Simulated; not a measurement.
# NiSnTi, LDA: a self-consistent calculation at fixed positions

Program: an electronic-structure code (development build), plane waves with its own PAW datasets. The cell is a known structure type with other elements put in, at an estimated volume. It was generated, and needn't be a real material.

## Input

Lengths are in Å, energies in eV and positions fractional. Keys for the starting density, mixing and convergence are left out.

```yaml
crystal:
  lattice:
    - [0.0, 3.19615183, 3.19615183]
    - [3.19615183, 0.0, 3.19615183]
    - [3.19615183, 3.19615183, 0.0]
  atoms:
    - { symbol: Ni, position: [0.0, 0.0, 0.0], spin: 2, spin_axis: [1.0, 0.0, 0.0] }
    - { symbol: Sn, position: [0.5, 0.5, 0.5] }
    - { symbol: Ti, position: [0.25, 0.25, 0.25], spin: 1, spin_axis: [1.0, 0.0, 0.0] }
kpoints:
  mp_grid: { grid: [5, 5, 5], shift: [0.0, 0.0, 0.0] }
magnetization:
  noncollinear: true
  spin_orbit: false
  spin_spiral: { q: [0.0, 0.0, 0.0] }
scf:
  occupations: { method: fermi_dirac, width: 0.0644 }
hamiltonian:
  pseudopotentials: { kind: paw }
  xc: lda
basis:
  ecutwfc: 420
```

## Result

- Free energy: -14102.1533 eV per cell, -4700.7178 eV per atom (its zero depends on the PAW datasets)
- Energy extrapolated to zero smearing: -14102.1340 eV per cell
- Valence electrons: 44
- k-points at the start of the run: 10
- Spin: spinor wavefunctions, with every site's spin moment under 0.01 μB

Electrons near each atom are the smooth valence density's integral over a sphere (radii in Å: Ni 1.38, Sn 1.40, Ti 1.40). The spheres may overlap, only waves up to 11 Å⁻¹ are summed, and the values aren't ionic charges.

| Atom | Electrons |
|---|---|
| Ni 1 | 17.28 |
| Sn 2 | 12.38 |
| Ti 3 | 10.80 |

Long-wave Fourier components of the smooth valence density, as its integral over the cell times exp(-iG·r), in electrons:

| h k l | d, Å | Re | Im |
|---|---|---|---|
| 0 0 1 | 3.691 | 5.28 | -8.33 |
| 0 1 0 | 3.691 | 5.28 | -8.33 |
| 1 0 0 | 3.691 | 5.28 | -8.33 |
| 1 1 1 | 3.691 | 5.28 | 8.33 |
| 0 1 1 | 3.196 | 15.0 | 0.00 |
| 1 0 1 | 3.196 | 15.0 | 0.00 |
| 1 1 0 | 3.196 | 15.0 | 0.00 |
| 0 1 -1 | 2.260 | 23.1 | 0.00 |
| 1 0 -1 | 2.260 | 23.1 | 0.00 |
| 1 1 2 | 2.260 | 23.1 | 0.00 |
| 1 2 1 | 2.260 | 23.1 | 0.00 |
| 1 -1 0 | 2.260 | 23.1 | 0.00 |
| 2 1 1 | 2.260 | 23.1 | 0.00 |
| 0 1 2 | 1.927 | 5.22 | 4.55 |

This state isn't known to be the ground state.
